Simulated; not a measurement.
# Pt4Cl12, r2SCAN: a self-consistent calculation at fixed positions

Program: an electronic-structure code (development build), plane waves with its own PAW datasets. The cell is a known structure type with other elements put in, at an estimated volume. It was generated, and needn't be a real material. It carries a charge of -1 e.

## Input

Lengths are in Å, energies in eV and positions fractional. Keys for the starting density, mixing and convergence are left out.

```yaml
crystal:
  lattice:
    - [6.489211, 0.0, 0.0]
    - [0.0, 10.904245, 0.0]
    - [-2.515987, 0.0, 5.842058]
  atoms:
    - { symbol: Pt, position: [0.0415, 0.0868, 0.2337] }
    - { symbol: Pt, position: [0.9585, 0.5868, 0.2663] }
    - { symbol: Pt, position: [0.9585, 0.9132, 0.7663] }
    - { symbol: Pt, position: [0.0415, 0.4132, 0.7337] }
    - { symbol: Cl, position: [0.335, 0.169, 0.509] }
    - { symbol: Cl, position: [0.665, 0.669, 0.991] }
    - { symbol: Cl, position: [0.665, 0.831, 0.491] }
    - { symbol: Cl, position: [0.335, 0.331, 0.009] }
    - { symbol: Cl, position: [0.82, 0.162, 0.395] }
    - { symbol: Cl, position: [0.18, 0.662, 0.105] }
    - { symbol: Cl, position: [0.18, 0.838, 0.605] }
    - { symbol: Cl, position: [0.82, 0.338, 0.895] }
    - { symbol: Cl, position: [0.258, 0.003, 0.059] }
    - { symbol: Cl, position: [0.742, 0.503, 0.441] }
    - { symbol: Cl, position: [0.742, 0.997, 0.941] }
    - { symbol: Cl, position: [0.258, 0.497, 0.559] }
kpoints:
  mp_grid: { grid: [3, 2, 3], shift: [0.5, 0.5, 0.5] }
magnetization:
  spin_polarized: false
scf:
  occupations: { method: fermi_dirac, width: 0.1449 }
  lower_state_search: "off"
hamiltonian:
  pseudopotentials: { kind: paw }
  xc: r2scan
total_charge: -1
basis:
  ecutwfc: 500
```

## Result

- Free energy: -63152.5808 eV per cell, -3947.0363 eV per atom (its zero depends on the PAW datasets)
- Energy extrapolated to zero smearing: -63152.0756 eV per cell
- Valence electrons: 157
- k-points at the start of the run: 5
- Spin: not polarised

Electrons near each atom are the smooth valence density's integral over a sphere (radii in Å: Pt 1.40, Cl 1.28). The spheres may overlap, only waves up to 11 Å⁻¹ are summed, and the values aren't ionic charges.

| Atom | Electrons |
|---|---|
| Pt 1 | 17.20 |
| Pt 2 | 17.20 |
| Pt 3 | 17.20 |
| Pt 4 | 17.20 |
| Cl 5 | 6.28 |
| Cl 6 | 6.28 |
| Cl 7 | 6.28 |
| Cl 8 | 6.28 |
| Cl 9 | 6.26 |
| Cl 10 | 6.26 |
| Cl 11 | 6.26 |
| Cl 12 | 6.26 |
| Cl 13 | 6.33 |
| Cl 14 | 6.33 |
| Cl 15 | 6.33 |
| Cl 16 | 6.33 |

Long-wave Fourier components of the smooth valence density, as the integral over the cell of the density times exp(-iG·r), in electrons:

| h k l | d, Å | Re | Im |
|---|---|---|---|
| 1 0 0 | 5.960 | 57.0 | 0.00 |
| 0 2 0 | 5.452 | 28.1 | 0.00 |
| 1 1 0 | 5.230 | -8.08 | 0.00 |
| 1 -1 0 | 5.230 | 8.08 | 0.00 |
| 0 1 1 | 5.150 | 5.45 | 0.00 |
| 0 1 -1 | 5.150 | 5.45 | 0.00 |
| 1 1 -1 | 4.814 | 19.0 | 0.00 |
| 1 -1 -1 | 4.814 | 19.0 | 0.00 |
| 1 2 0 | 4.023 | 24.1 | 0.00 |
| 1 -2 0 | 4.023 | 24.1 | 0.00 |
| 0 2 1 | 3.986 | -56.1 | 0.00 |
| 0 2 -1 | 3.986 | 56.1 | 0.00 |
| 1 2 -1 | 3.824 | 48.3 | 0.00 |
| 1 -2 -1 | 3.824 | -48.3 | 0.00 |

This state isn't known to be the ground state.
